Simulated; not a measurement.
# Ge4Ba4Rh4, PBE: a self-consistent calculation at fixed positions

Program: an electronic-structure code (development build), plane waves with its own PAW datasets. The cell is a known structure type with other elements put in, then strained and with its atoms displaced. It was generated, and needn't be a real material.

## Input

Lengths are in Å, energies in eV and positions fractional. Keys for the starting density, mixing and convergence are left out.

```yaml
crystal:
  lattice:
    - [6.608862, -0.008361, 0.00132]
    - [-0.008361, 6.597342, -0.006491]
    - [0.00132, -0.006491, 6.604404]
  atoms:
    - { symbol: Ge, position: [0.849857, 0.849285, 0.838389] }
    - { symbol: Ge, position: [0.648319, 0.14981, 0.367969] }
    - { symbol: Ge, position: [0.351897, 0.669519, 0.140702] }
    - { symbol: Ge, position: [0.161763, 0.339873, 0.659769] }
    - { symbol: Ba, position: [0.149093, 0.138237, 0.144101] }
    - { symbol: Ba, position: [0.358185, 0.838781, 0.661854] }
    - { symbol: Ba, position: [0.615946, 0.3648, 0.870318] }
    - { symbol: Ba, position: [0.841493, 0.650107, 0.35914] }
    - { symbol: Rh, position: [0.378769, 0.389419, 0.400765] }
    - { symbol: Rh, position: [0.098464, 0.578376, 0.900767] }
    - { symbol: Rh, position: [0.896243, 0.090211, 0.629281] }
    - { symbol: Rh, position: [0.555094, 0.896154, 0.061697] }
kpoints:
  mp_grid: { grid: [3, 3, 3], shift: [0.5, 0.5, 0.5] }
magnetization:
  spin_polarized: false
scf:
  occupations: { method: fermi_dirac }
  lower_state_search: "off"
hamiltonian:
  pseudopotentials: { kind: paw }
  xc: pbe
basis:
  ecutwfc: 420
```

## Result

- Free energy: -66595.0413 eV per cell, -5549.5868 eV per atom (its zero depends on the PAW datasets)
- Energy extrapolated to zero smearing: -66594.8902 eV per cell
- Valence electrons: 164
- k-points at the start of the run: 14
- Spin: not polarised

Electrons near each atom are the smooth valence density's integral over a sphere (radii in Å: Ge 1.40, Ba 1.40, Rh 1.40). The spheres may overlap, only waves up to 11 Å⁻¹ are summed, and the values aren't ionic charges.

| Atom | Electrons |
|---|---|
| Ge 1 | 13.47 |
| Ge 2 | 13.07 |
| Ge 3 | 13.64 |
| Ge 4 | 13.45 |
| Ba 5 | 7.45 |
| Ba 6 | 7.43 |
| Ba 7 | 7.45 |
| Ba 8 | 7.38 |
| Rh 9 | 16.49 |
| Rh 10 | 16.48 |
| Rh 11 | 16.59 |
| Rh 12 | 16.65 |

Long-wave Fourier components of the smooth valence density, as its integral over the cell times exp(-iG·r), in electrons:

| h k l | d, Å | Re | Im |
|---|---|---|---|
| 1 0 0 | 6.609 | -3.74 | -6.17 |
| 0 0 1 | 6.604 | 4.14 | 7.87 |
| 0 1 0 | 6.597 | 1.25 | 0.02 |
| 1 -1 0 | 4.675 | -0.17 | 37.3 |
| 1 0 1 | 4.673 | -6.78 | 32.2 |
| 0 1 -1 | 4.672 | -0.03 | 34.4 |
| 1 0 -1 | 4.671 | 1.34 | -38.5 |
| 1 1 0 | 4.663 | -3.75 | 33.1 |
| 0 1 1 | 4.663 | -0.36 | 39.9 |
| 1 -1 1 | 3.819 | -24.2 | 8.75 |
| 1 -1 -1 | 3.813 | -11.3 | -3.92 |
| 1 1 -1 | 3.811 | -7.68 | -4.38 |
| 1 1 1 | 3.807 | -16.4 | -11.4 |
| 2 0 0 | 3.304 | -0.48 | 4.79 |

This state isn't known to be the ground state.
